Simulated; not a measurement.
# Br2As2Sn2, r2SCAN: a self-consistent calculation at fixed positions

Program: an electronic-structure code (development build), plane waves with its own PAW datasets. The cell is a known structure type with other elements put in, at an estimated volume. It was generated, and needn't be a real material.

## Input

Lengths are in Å, energies in eV and positions fractional. Keys for the starting density, mixing and convergence are left out.

```yaml
crystal:
  lattice:
    - [4.069084, 0.0, 0.0]
    - [-2.034542, 3.523935, 0.0]
    - [0.0, 0.0, 12.738201]
  atoms:
    - { symbol: Br, position: [0.3333, 0.6667, 0.0] }
    - { symbol: Br, position: [0.6666, 0.3333, 0.5] }
    - { symbol: As, position: [0.3333, 0.6667, 0.6709] }
    - { symbol: As, position: [0.6666, 0.3333, 0.1709] }
    - { symbol: Sn, position: [0.0, 0.0, 0.2742] }
    - { symbol: Sn, position: [0.0, 0.0, 0.7742] }
kpoints:
  mp_grid: { grid: [5, 5, 2], shift: [0.0, 0.0, 0.0] }
magnetization:
  spin_polarized: false
scf:
  occupations: { method: fermi_dirac, width: 0.0246 }
  lower_state_search: "off"
hamiltonian:
  pseudopotentials: { kind: paw }
  xc: r2scan
basis:
  ecutwfc: 500
```

## Result

- Free energy: -27391.9291 eV per cell, -4565.3215 eV per atom (its zero depends on the PAW datasets)
- Energy extrapolated to zero smearing: -27391.9252 eV per cell
- Valence electrons: 72
- k-points at the start of the run: 18
- Spin: not polarised

Electrons near each atom are the smooth valence density's integral over a sphere (radii in Å: Br 1.40, As 1.40, Sn 1.40). The spheres may overlap, only waves up to 11 Å⁻¹ are summed, and the values aren't ionic charges.

| Atom | Electrons |
|---|---|
| Br 1 | 5.98 |
| Br 2 | 5.98 |
| As 3 | 13.88 |
| As 4 | 13.88 |
| Sn 5 | 12.10 |
| Sn 6 | 12.10 |

Long-wave Fourier components of the smooth valence density, as its integral over the cell times exp(-iG·r), in electrons:

| h k l | d, Å | Re | Im |
|---|---|---|---|
| 0 0 2 | 6.369 | -25.9 | -15.4 |
| 0 1 0 | 3.524 | 3.54 | 0.00 |
| 1 0 0 | 3.524 | 3.54 | 0.00 |
| 1 -1 0 | 3.524 | 3.54 | 0.00 |
| 0 1 1 | 3.396 | -16.5 | -2.77 |
| 0 1 -1 | 3.396 | 16.5 | -2.77 |
| 1 0 1 | 3.396 | 16.5 | 2.77 |
| 1 0 -1 | 3.396 | -16.5 | 2.76 |
| 1 -1 1 | 3.396 | -16.5 | -2.77 |
| 1 -1 -1 | 3.396 | 16.5 | -2.76 |
| 0 0 4 | 3.185 | 12.4 | 9.58 |
| 0 1 2 | 3.083 | -13.2 | 13.4 |
| 0 1 -2 | 3.083 | -13.2 | -13.4 |
| 1 0 2 | 3.083 | -13.2 | 13.4 |

This state isn't known to be the ground state.
